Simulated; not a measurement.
# In3U, LDA: a self-consistent calculation at fixed positions

Program: an electronic-structure code (development build), plane waves with its own PAW datasets. The cell matches entry 1538102 of the Crystallography Open Database, at 1.008 times its volume per atom.

## Input

Lengths are in Å, energies in eV and positions fractional. Keys for the starting density, mixing and convergence are left out.

```yaml
crystal:
  lattice:
    - [4.60674258, 0.0, 0.0]
    - [0.0, 4.60674258, 0.0]
    - [0.0, 0.0, 4.60674258]
  atoms:
    - { symbol: In, position: [0.0, 0.5, 0.5] }
    - { symbol: In, position: [0.5, 0.0, 0.5] }
    - { symbol: In, position: [0.5, 0.5, 0.0] }
    - { symbol: U, position: [0.0, 0.0, 0.0] }
kpoints:
  mp_grid: { grid: [4, 4, 4], shift: [0.0, 0.0, 0.0] }
magnetization:
  spin_polarized: false
scf:
  occupations: { method: fermi_dirac }
  lower_state_search: "off"
hamiltonian:
  pseudopotentials: { kind: paw }
  xc: lda
basis:
  ecutwfc: 420
```

## Result

- Free energy: -30084.8567 eV per cell, -7521.2142 eV per atom (its zero depends on the PAW datasets)
- Energy extrapolated to zero smearing: -30084.6869 eV per cell
- Valence electrons: 53
- k-points at the start of the run: 10
- Spin: not polarised

Electrons near each atom are the smooth valence density's integral over a sphere (radii in Å: In 1.40, U 1.40). The spheres may overlap, only waves up to 11 Å⁻¹ are summed, and the values aren't ionic charges.

| Atom | Electrons |
|---|---|
| In 1 | 11.56 |
| In 2 | 11.56 |
| In 3 | 11.56 |
| U 4 | 10.84 |

Long-wave Fourier components of the smooth valence density, as the integral over the cell of the density times exp(-iG·r), in electrons:

| h k l | d, Å | Re | Im |
|---|---|---|---|
| 0 0 1 | 4.607 | -0.93 | 0.00 |
| 0 1 0 | 4.607 | -0.93 | 0.00 |
| 1 0 0 | 4.607 | -0.93 | 0.00 |
| 0 1 1 | 3.257 | -2.04 | 0.00 |
| 0 1 -1 | 3.257 | -2.04 | 0.00 |
| 1 0 1 | 3.257 | -2.04 | 0.00 |
| 1 0 -1 | 3.257 | -2.04 | 0.00 |
| 1 1 0 | 3.257 | -2.04 | 0.00 |
| 1 -1 0 | 3.257 | -2.04 | 0.00 |
| 1 1 1 | 2.660 | 24.4 | 0.00 |
| 1 1 -1 | 2.660 | 24.4 | 0.00 |
| 1 -1 1 | 2.660 | 24.4 | 0.00 |
| 1 -1 -1 | 2.660 | 24.4 | 0.00 |
| 0 0 2 | 2.303 | 20.2 | 0.00 |

This state isn't known to be the ground state.
